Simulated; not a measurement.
# Ag4Sn2Li2, a composed functional: a self-consistent calculation at fixed positions

Program: an electronic-structure code (development build), plane waves with its own PAW datasets. The cell is strained, with displaced atoms. It was generated, and needn't be a real material.

## Input

Lengths are in Å, energies in eV and positions fractional. Keys for the starting density, mixing and convergence are left out.

```yaml
crystal:
  lattice:
    - [-3.2652, 6.629024, 3.401077]
    - [3.283585, 0.078689, 3.262084]
    - [3.334133, 3.334909, 0.02814]
  atoms:
    - { symbol: Ag, position: [0.127279, 0.367554, 0.315694] }
    - { symbol: Ag, position: [0.665278, 0.783451, 0.294589] }
    - { symbol: Ag, position: [0.408192, 0.171149, 0.720696] }
    - { symbol: Ag, position: [0.857478, 0.619715, 0.742761] }
    - { symbol: Sn, position: [0.283216, 0.759312, 0.487197] }
    - { symbol: Sn, position: [0.792805, 0.224832, 0.487989] }
    - { symbol: Li, position: [0.997951, 0.00751, 0.995204] }
    - { symbol: Li, position: [0.465093, 0.418479, 0.962051] }
kpoints:
  mp_grid: { grid: [3, 5, 5], shift: [0.0, 0.0, 0.5] }
magnetization:
  spin_polarized: false
scf:
  occupations: { method: fermi_dirac, width: 0.0103 }
  lower_state_search: "off"
hamiltonian:
  pseudopotentials: { kind: paw }
  xc: { exchange: r2scan, correlation: pbesol }
basis:
  ecutwfc: 500
```

## Result

- Free energy: -42956.4295 eV per cell, -5369.5537 eV per atom (its zero depends on the PAW datasets)
- Energy extrapolated to zero smearing: -42956.4290 eV per cell
- Valence electrons: 110
- k-points at the start of the run: 38
- Spin: not polarised

Electrons near each atom are the smooth valence density's integral over a sphere (radii in Å: Ag 1.40, Sn 1.40, Li 1.40). The spheres may overlap, only waves up to 11 Å⁻¹ are summed, and the values aren't ionic charges.

| Atom | Electrons |
|---|---|
| Ag 1 | 18.18 |
| Ag 2 | 18.21 |
| Ag 3 | 18.19 |
| Ag 4 | 18.22 |
| Sn 5 | 12.33 |
| Sn 6 | 12.50 |
| Li 7 | 2.75 |
| Li 8 | 3.19 |

Long-wave Fourier components of the smooth valence density, as the integral over the cell of the density times exp(-iG·r), in electrons:

| h k l | d, Å | Re | Im |
|---|---|---|---|
| 1 0 0 | 7.675 | 0.38 | 5.98 |
| 0 1 1 | 3.999 | 7.51 | 2.81 |
| 1 0 1 | 3.974 | -1.73 | -4.30 |
| 0 1 0 | 3.911 | -8.24 | -0.43 |
| 1 1 1 | 3.852 | -13.2 | 3.87 |
| 2 0 0 | 3.838 | -18.2 | 10.2 |
| 0 0 1 | 3.808 | -28.6 | 0.60 |
| 1 -1 0 | 3.731 | -0.37 | 0.32 |
| 1 -1 -1 | 3.304 | -31.1 | -3.92 |
| 2 0 1 | 3.304 | -28.2 | 9.42 |
| 1 1 0 | 3.281 | -30.7 | -2.22 |
| 2 1 1 | 3.068 | 11.1 | 2.35 |
| 1 0 -1 | 3.035 | 0.27 | 6.08 |
| 2 -1 0 | 2.985 | -2.18 | 16.5 |

This state isn't known to be the ground state.
